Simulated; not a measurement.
# Fe2C2O6, PBE +U: a self-consistent calculation at fixed positions

Program: an electronic-structure code (development build), plane waves with its own PAW datasets. The cell matches entry 9014186 of the Crystallography Open Database, at 0.986 times its volume per atom.

## Input

Lengths are in Å, energies in eV and positions fractional. Keys for the starting density, mixing and convergence are left out.

```yaml
crystal:
  lattice:
    - [2.23203683, 1.28866908, 4.3761558]
    - [-2.23203683, 1.28866908, 4.3761558]
    - [0.0, -2.57733815, 4.3761558]
  atoms:
    - { symbol: Fe, position: [0.0, 0.0, 0.0] }
    - { symbol: Fe, position: [0.5, 0.5, 0.5] }
    - { symbol: C, position: [0.25, 0.25, 0.25] }
    - { symbol: C, position: [0.75, 0.75, 0.75] }
    - { symbol: O, position: [0.5311, 0.9689, 0.25] }
    - { symbol: O, position: [0.25, 0.5311, 0.9689] }
    - { symbol: O, position: [0.9689, 0.25, 0.5311] }
    - { symbol: O, position: [0.4689, 0.0311, 0.75] }
    - { symbol: O, position: [0.75, 0.4689, 0.0311] }
    - { symbol: O, position: [0.0311, 0.75, 0.4689] }
kpoints:
  mp_grid: { grid: [5, 5, 5], shift: [0.5, 0.5, 0.5] }
magnetization:
  spin_polarized: true
scf:
  occupations: { method: methfessel_paxton, width: 0.1148 }
hamiltonian:
  pseudopotentials: { kind: paw }
  xc: pbe
  hubbard:
    projectors: all-electron-ortho-atomic
    sites: [{ species: Fe, l: d, u: 6.76, j: 0.69 }]
basis:
  ecutwfc: 420
```

## Result

- Free energy: -12858.7017 eV per cell, -1285.8702 eV per atom (its zero depends on the PAW datasets)
- Energy extrapolated to zero smearing: -12858.7017 eV per cell
- Valence electrons: 76
- k-points at the start of the run: 63 (the crystal's symmetry wasn't imposed)
- Spin: collinear
- Total spin moment of the cell: about 0.0 μB

Electrons near each atom are the smooth valence density's integral over a sphere (radii in Å: Fe 1.40, C 1.06, O 0.95). The spheres may overlap, only waves up to 11 Å⁻¹ are summed, and the values aren't ionic charges. The spin moments are the program's own, from other spheres that don't overlap.

| Atom | Electrons | Spin moment, μB |
|---|---|---|
| Fe 1 | 16.55 | 0.01 |
| Fe 2 | 16.55 | -0.01 |
| C 3 | 6.39 | 0.00 |
| C 4 | 6.39 | 0.00 |
| O 5 | 6.13 | -0.01 |
| O 6 | 6.13 | 0.00 |
| O 7 | 6.13 | 0.01 |
| O 8 | 6.13 | -0.01 |
| O 9 | 6.13 | 0.00 |
| O 10 | 6.13 | 0.01 |

Long-wave Fourier components of the smooth valence density, as its integral over the cell times exp(-iG·r), in electrons:

| h k l | d, Å | Re | Im |
|---|---|---|---|
| 1 1 0 | 3.331 | 13.7 | 0.00 |
| 0 1 1 | 3.331 | 13.7 | 0.00 |
| 1 0 1 | 3.331 | 13.7 | 0.00 |
| 1 1 2 | 2.502 | 28.3 | 0.00 |
| 1 2 1 | 2.502 | 28.3 | 0.00 |
| 2 1 1 | 2.502 | 28.4 | 0.00 |
| 0 1 -1 | 2.232 | 12.2 | 0.00 |
| 1 0 -1 | 2.232 | 12.1 | 0.00 |
| 1 -1 0 | 2.232 | 12.1 | 0.00 |
| 2 2 2 | 2.188 | -4.85 | 0.00 |
| 1 2 0 | 1.988 | -14.2 | 0.00 |
| 2 1 0 | 1.988 | 14.2 | 0.00 |
| 0 1 2 | 1.988 | -14.2 | 0.00 |
| 1 0 2 | 1.988 | 14.2 | 0.00 |

This state isn't known to be the ground state.
